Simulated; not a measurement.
# Nd4InGe4Ni2, a composed functional: a self-consistent calculation at fixed positions

Program: an electronic-structure code (development build), plane waves with its own PAW datasets. The cell is a known structure type with other elements put in, then strained and with its atoms displaced. It was generated, and needn't be a real material.

## Input

Lengths are in Å, energies in eV and positions fractional. Keys for the starting density, mixing and convergence are left out.

```yaml
crystal:
  lattice:
    - [-0.146804, 4.499736, -0.159059]
    - [7.833353, -2.518258, 0.01653]
    - [2.291123, 0.173556, -6.895541]
  atoms:
    - { symbol: Nd, position: [0.428699, 0.832829, 0.361245] }
    - { symbol: Nd, position: [0.607029, 0.194061, 0.636016] }
    - { symbol: Nd, position: [0.333838, 0.680142, 0.970283] }
    - { symbol: Nd, position: [0.654701, 0.304663, 0.051399] }
    - { symbol: In, position: [0.01919, 0.984928, 0.984264] }
    - { symbol: Ge, position: [0.21488, 0.411402, 0.75131] }
    - { symbol: Ge, position: [0.781069, 0.602077, 0.260811] }
    - { symbol: Ge, position: [0.035072, 0.142759, 0.298157] }
    - { symbol: Ge, position: [0.868583, 0.853816, 0.660104] }
    - { symbol: Ni, position: [0.255088, 0.462164, 0.343814] }
    - { symbol: Ni, position: [0.787492, 0.571325, 0.663175] }
kpoints:
  mp_grid: { grid: [4, 3, 3], shift: [0.5, 0.0, 0.0] }
magnetization:
  spin_polarized: false
scf:
  occupations: { method: methfessel_paxton, width: 0.2863 }
  lower_state_search: "off"
hamiltonian:
  pseudopotentials: { kind: paw }
  xc: { exchange: pbe, correlation: pbe }
basis:
  ecutwfc: 420
```

## Result

- Free energy: -63780.1276 eV per cell, -5798.1934 eV per atom (its zero depends on the PAW datasets)
- Energy extrapolated to zero smearing: -63779.9903 eV per cell
- Valence electrons: 161
- k-points at the start of the run: 18
- Spin: not polarised

Electrons near each atom are the smooth valence density's integral over a sphere (radii in Å: Nd 1.40, In 1.40, Ge 1.40, Ni 1.38). The spheres may overlap, only waves up to 11 Å⁻¹ are summed, and the values aren't ionic charges.

| Atom | Electrons |
|---|---|
| Nd 1 | 11.56 |
| Nd 2 | 11.51 |
| Nd 3 | 11.63 |
| Nd 4 | 11.62 |
| In 5 | 11.52 |
| Ge 6 | 13.02 |
| Ge 7 | 13.11 |
| Ge 8 | 12.99 |
| Ge 9 | 13.06 |
| Ni 10 | 17.67 |
| Ni 11 | 17.69 |

Long-wave Fourier components of the smooth valence density, as its integral over the cell times exp(-iG·r), in electrons:

| h k l | d, Å | Re | Im |
|---|---|---|---|
| 0 1 0 | 7.324 | -24.9 | 4.28 |
| 0 0 1 | 6.863 | -10.8 | -1.55 |
| 0 1 1 | 6.098 | 4.52 | -3.93 |
| 1 -1 0 | 4.395 | 19.6 | 4.97 |
| 0 1 -1 | 4.350 | 11.8 | -1.93 |
| 1 0 0 | 4.186 | 10.9 | 5.74 |
| 1 0 1 | 3.861 | -15.2 | -4.21 |
| 0 2 1 | 3.784 | -17.1 | -1.24 |
| 1 -1 -1 | 3.747 | -19.4 | -3.71 |
| 0 2 0 | 3.662 | 11.9 | -3.27 |
| 1 -1 1 | 3.657 | 11.3 | -2.16 |
| 0 1 2 | 3.590 | 22.0 | 0.80 |
| 1 -2 0 | 3.455 | -2.74 | -4.66 |
| 0 0 2 | 3.432 | -27.0 | -1.54 |

This state isn't known to be the ground state.
